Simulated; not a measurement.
# Be2Ga, r2SCAN: a self-consistent calculation at fixed positions

Program: an electronic-structure code (development build), plane waves with its own PAW datasets. The cell is a known structure type with other elements put in, at an estimated volume. It was generated, and needn't be a real material.

## Input

Lengths are in Å, energies in eV and positions fractional. Keys for the starting density, mixing and convergence are left out.

```yaml
crystal:
  lattice:
    - [0.0, 2.663685, 2.663685]
    - [2.663685, 0.0, 2.663685]
    - [2.663685, 2.663685, 0.0]
  atoms:
    - { symbol: Be, position: [0.25, 0.25, 0.25] }
    - { symbol: Be, position: [0.75, 0.75, 0.75] }
    - { symbol: Ga, position: [0.0, 0.0, 0.0] }
kpoints:
  mp_grid: { grid: [6, 6, 6], shift: [0.0, 0.0, 0.0] }
magnetization:
  spin_polarized: false
scf:
  occupations: { method: fermi_dirac }
  lower_state_search: "off"
hamiltonian:
  pseudopotentials: { kind: paw }
  xc: r2scan
basis:
  ecutwfc: 500
```

## Result

- Free energy: -3975.9438 eV per cell, -1325.3146 eV per atom (its zero depends on the PAW datasets)
- Energy extrapolated to zero smearing: -3975.9320 eV per cell
- Valence electrons: 17
- k-points at the start of the run: 16
- Spin: not polarised

Electrons near each atom are the smooth valence density's integral over a sphere (radii in Å: Be 1.31, Ga 1.40). The spheres may overlap, only waves up to 11 Å⁻¹ are summed, and the values aren't ionic charges.

| Atom | Electrons |
|---|---|
| Be 1 | 1.89 |
| Be 2 | 1.89 |
| Ga 3 | 12.60 |

Long-wave Fourier components of the smooth valence density, as its integral over the cell times exp(-iG·r), in electrons:

| h k l | d, Å | Re | Im |
|---|---|---|---|
| 0 0 1 | 3.076 | 9.22 | 0.00 |
| 0 1 0 | 3.076 | 9.22 | 0.00 |
| 1 0 0 | 3.076 | 9.22 | 0.00 |
| 1 1 1 | 3.076 | 9.22 | 0.00 |
| 0 1 1 | 2.664 | 7.80 | 0.00 |
| 1 0 1 | 2.664 | 7.80 | 0.00 |
| 1 1 0 | 2.664 | 7.80 | 0.00 |
| 0 1 -1 | 1.883 | 6.51 | 0.00 |
| 1 0 -1 | 1.883 | 6.51 | 0.00 |
| 1 1 2 | 1.883 | 6.51 | 0.00 |
| 1 2 1 | 1.883 | 6.51 | 0.00 |
| 1 -1 0 | 1.883 | 6.51 | 0.00 |
| 2 1 1 | 1.883 | 6.51 | 0.00 |
| 0 1 2 | 1.606 | 5.66 | 0.00 |

This state isn't known to be the ground state.
